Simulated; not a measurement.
# Ti2P2, PBE: a self-consistent calculation at fixed positions

Program: an electronic-structure code (development build), plane waves with its own PAW datasets. The cell is a known structure type with other elements put in, at an estimated volume. It was generated, and needn't be a real material.

## Input

Lengths are in Å, energies in eV and positions fractional. Keys for the starting density, mixing and convergence are left out.

```yaml
crystal:
  lattice:
    - [5.11753097, 2.55876548, 2.55876548]
    - [2.55876548, 5.11753097, 2.55876548]
    - [2.55876548, 2.55876548, 5.11753097]
  atoms:
    - { symbol: Ti, position: [0.0, 0.0, 0.0], spin: 1.0 }
    - { symbol: Ti, position: [0.5, 0.5, 0.5], spin: 1.0 }
    - { symbol: P, position: [0.25, 0.25, 0.25] }
    - { symbol: P, position: [0.75, 0.75, 0.75] }
kpoints:
  mp_grid: { grid: [6, 6, 6], shift: [0.0, 0.0, 0.0] }
magnetization:
  spin_polarized: true
scf:
  occupations: { method: fermi_dirac, width: 0.0571 }
hamiltonian:
  pseudopotentials: { kind: paw }
  xc: pbe
basis:
  ecutwfc: 420
```

## Result

- Free energy: -6515.0528 eV per cell, -1628.7632 eV per atom (its zero depends on the PAW datasets)
- Energy extrapolated to zero smearing: -6515.0383 eV per cell
- Valence electrons: 34
- k-points at the start of the run: 32
- Spin: collinear, with every site's spin moment under 0.01 μB

Electrons near each atom are the smooth valence density's integral over a sphere (radii in Å: Ti 1.40, P 1.39). The spheres may overlap, only waves up to 11 Å⁻¹ are summed, and the values aren't ionic charges.

| Atom | Electrons |
|---|---|
| Ti 1 | 10.90 |
| Ti 2 | 10.90 |
| P 3 | 4.73 |
| P 4 | 4.73 |

Long-wave Fourier components of the smooth valence density, as the integral over the cell of the density times exp(-iG·r), in electrons:

| h k l | d, Å | Re | Im |
|---|---|---|---|
| 0 1 1 | 2.955 | 10.8 | 0.00 |
| 1 0 1 | 2.955 | 10.8 | 0.00 |
| 1 1 0 | 2.955 | 10.8 | 0.00 |
| 2 2 2 | 2.955 | 10.8 | 0.00 |
| 1 1 2 | 2.559 | 14.9 | 0.00 |
| 1 2 1 | 2.559 | 14.9 | 0.00 |
| 2 1 1 | 2.559 | 14.9 | 0.00 |
| 0 1 -1 | 1.809 | 8.52 | 0.00 |
| 1 -1 0 | 1.809 | 8.52 | 0.00 |
| 1 0 -1 | 1.809 | 8.52 | 0.00 |
| 2 3 3 | 1.809 | 8.53 | 0.00 |
| 3 2 3 | 1.809 | 8.53 | 0.00 |
| 3 3 2 | 1.809 | 8.53 | 0.00 |
| 0 0 2 | 1.543 | 6.79 | 0.00 |

This state isn't known to be the ground state.
